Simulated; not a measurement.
# Cu2Si2Gd, r2SCANh: a self-consistent calculation at fixed positions

Program: an electronic-structure code (development build), plane waves with its own PAW datasets. The cell matches entry 1537732 of the Crystallography Open Database, at 1.024 times its volume per atom.

## Input

Lengths are in Å, energies in eV and positions fractional. Keys for the starting density, mixing and convergence are left out.

```yaml
crystal:
  lattice:
    - [0.0, 3.953648, 0.0]
    - [3.953648, 0.0, 0.0]
    - [1.976824, 1.976824, -5.036818]
  atoms:
    - { symbol: Cu, position: [0.75, 0.25, 0.5], spin: 1.0 }
    - { symbol: Cu, position: [0.25, 0.75, 0.5], spin: 1.0 }
    - { symbol: Si, position: [0.368, 0.368, 0.264] }
    - { symbol: Si, position: [0.632, 0.632, 0.736] }
    - { symbol: Gd, position: [0.0, 0.0, 0.0], spin: 7.0 }
kpoints:
  mp_grid: { grid: [5, 5, 4], shift: [0, 0, 0] }
magnetization:
  spin_polarized: true
scf:
  occupations: { method: fermi_dirac, width: 0.0158 }
hamiltonian:
  pseudopotentials: { kind: paw }
  xc: r2scanh
basis:
  ecutwfc: 500
```

## Result

- Free energy: -23886.8484 eV per cell, -4777.3697 eV per atom (its zero depends on the PAW datasets)
- Energy extrapolated to zero smearing: -23886.8484 eV per cell
- Valence electrons: 64
- k-points at the start of the run: 33
- Spin: collinear
- Total spin moment of the cell: about 7.2 μB

Electrons near each atom are the smooth valence density's integral over a sphere (radii in Å: Cu 1.40, Si 1.40, Gd 1.40). The spheres may overlap, only waves up to 11 Å⁻¹ are summed, and the values aren't ionic charges. The spin moments are the program's own, from other spheres that don't overlap.

| Atom | Electrons | Spin moment, μB |
|---|---|---|
| Cu 1 | 19.03 | -0.01 |
| Cu 2 | 19.03 | -0.01 |
| Si 3 | 3.64 | -0.03 |
| Si 4 | 3.64 | -0.03 |
| Gd 5 | 15.71 | 7.12 |

Long-wave Fourier components of the smooth valence density, as its integral over the cell times exp(-iG·r), in electrons:

| h k l | d, Å | Re | Im |
|---|---|---|---|
| 0 0 1 | 5.037 | -20.4 | 0.00 |
| 0 1 0 | 3.680 | 9.77 | 0.00 |
| 0 1 1 | 3.680 | 9.77 | 0.00 |
| 1 0 0 | 3.680 | 9.77 | 0.00 |
| 1 0 1 | 3.680 | 9.77 | 0.00 |
| 1 1 1 | 2.796 | -16.9 | 0.00 |
| 1 -1 0 | 2.796 | -16.9 | 0.00 |
| 0 1 2 | 2.559 | 9.84 | 0.00 |
| 0 1 -1 | 2.559 | 9.84 | 0.00 |
| 1 0 2 | 2.559 | 9.84 | 0.00 |
| 1 0 -1 | 2.559 | 9.84 | 0.00 |
| 0 0 2 | 2.518 | 34.2 | 0.00 |
| 1 1 0 | 2.444 | 34.5 | 0.00 |
| 1 1 2 | 2.444 | 34.5 | 0.00 |

This state isn't known to be the ground state.
